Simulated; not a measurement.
# Au4Zn4, a composed functional: a self-consistent calculation at fixed positions

Program: an electronic-structure code (development build), plane waves with its own PAW datasets. The cell is a crystal's, with a point defect. It was generated, and needn't be a real material.

## Input

Lengths are in Å, energies in eV and positions fractional. Keys for the starting density, mixing and convergence are left out.

```yaml
crystal:
  lattice:
    - [3.165174, 3.187003, -3.158783]
    - [-3.167037, 3.186059, 3.155977]
    - [3.160944, -0.002335, 3.152219]
  atoms:
    - { symbol: Au, position: [0.999753, 0.983645, 0.020975] }
    - { symbol: Au, position: [0.494123, 0.496997, 0.998373] }
    - { symbol: Zn, position: [0.756291, 0.247225, 0.524087] }
    - { symbol: Au, position: [0.250124, 0.766254, 0.46717] }
    - { symbol: Zn, position: [0.263022, 0.221475, 0.472962] }
    - { symbol: Zn, position: [0.761589, 0.759575, 0.493117] }
    - { symbol: Zn, position: [0.50118, 0.00063, 0.009484] }
    - { symbol: Au, position: [0.032358, 0.520882, 0.029575] }
kpoints:
  mp_grid: { grid: [4, 4, 4], shift: [0.5, 0.5, 0.5] }
magnetization:
  spin_polarized: false
scf:
  occupations: { method: fermi_dirac }
  lower_state_search: "off"
hamiltonian:
  pseudopotentials: { kind: paw }
  xc: { exchange: rpbe, correlation: lyp }
basis:
  ecutwfc: 420
```

## Result

- Free energy: -65893.3908 eV per cell, -8236.6739 eV per atom (its zero depends on the PAW datasets)
- Energy extrapolated to zero smearing: -65893.3566 eV per cell
- Valence electrons: 124
- k-points at the start of the run: 32
- Spin: not polarised

Electrons near each atom are the smooth valence density's integral over a sphere (radii in Å: Au 1.40, Zn 1.40). The spheres may overlap, only waves up to 11 Å⁻¹ are summed, and the values aren't ionic charges.

| Atom | Electrons |
|---|---|
| Au 1 | 18.05 |
| Au 2 | 17.97 |
| Zn 3 | 11.22 |
| Au 4 | 18.11 |
| Zn 5 | 11.40 |
| Zn 6 | 11.35 |
| Zn 7 | 11.35 |
| Au 8 | 18.12 |

Long-wave Fourier components of the smooth valence density, as its integral over the cell times exp(-iG·r), in electrons:

| h k l | d, Å | Re | Im |
|---|---|---|---|
| 1 0 0 | 5.191 | 5.53 | -9.25 |
| 0 1 0 | 5.189 | -1.20 | 8.99 |
| 1 -1 0 | 4.471 | -0.28 | -3.80 |
| 0 0 1 | 4.464 | 10.4 | -8.91 |
| 0 1 -1 | 3.388 | -10.8 | -0.74 |
| 1 0 1 | 3.386 | -2.47 | -2.78 |
| 1 0 -1 | 3.383 | 8.71 | 4.19 |
| 0 1 1 | 3.380 | -4.04 | -1.81 |
| 1 1 0 | 3.187 | 7.92 | 4.98 |
| 1 -1 1 | 3.163 | 6.56 | 3.65 |
| 1 -1 -1 | 3.155 | 7.96 | 2.26 |
| 2 -1 0 | 2.700 | -6.17 | 4.27 |
| 1 -2 0 | 2.700 | 3.48 | 0.21 |
| 2 0 0 | 2.595 | 4.22 | -0.31 |

This state isn't known to be the ground state.
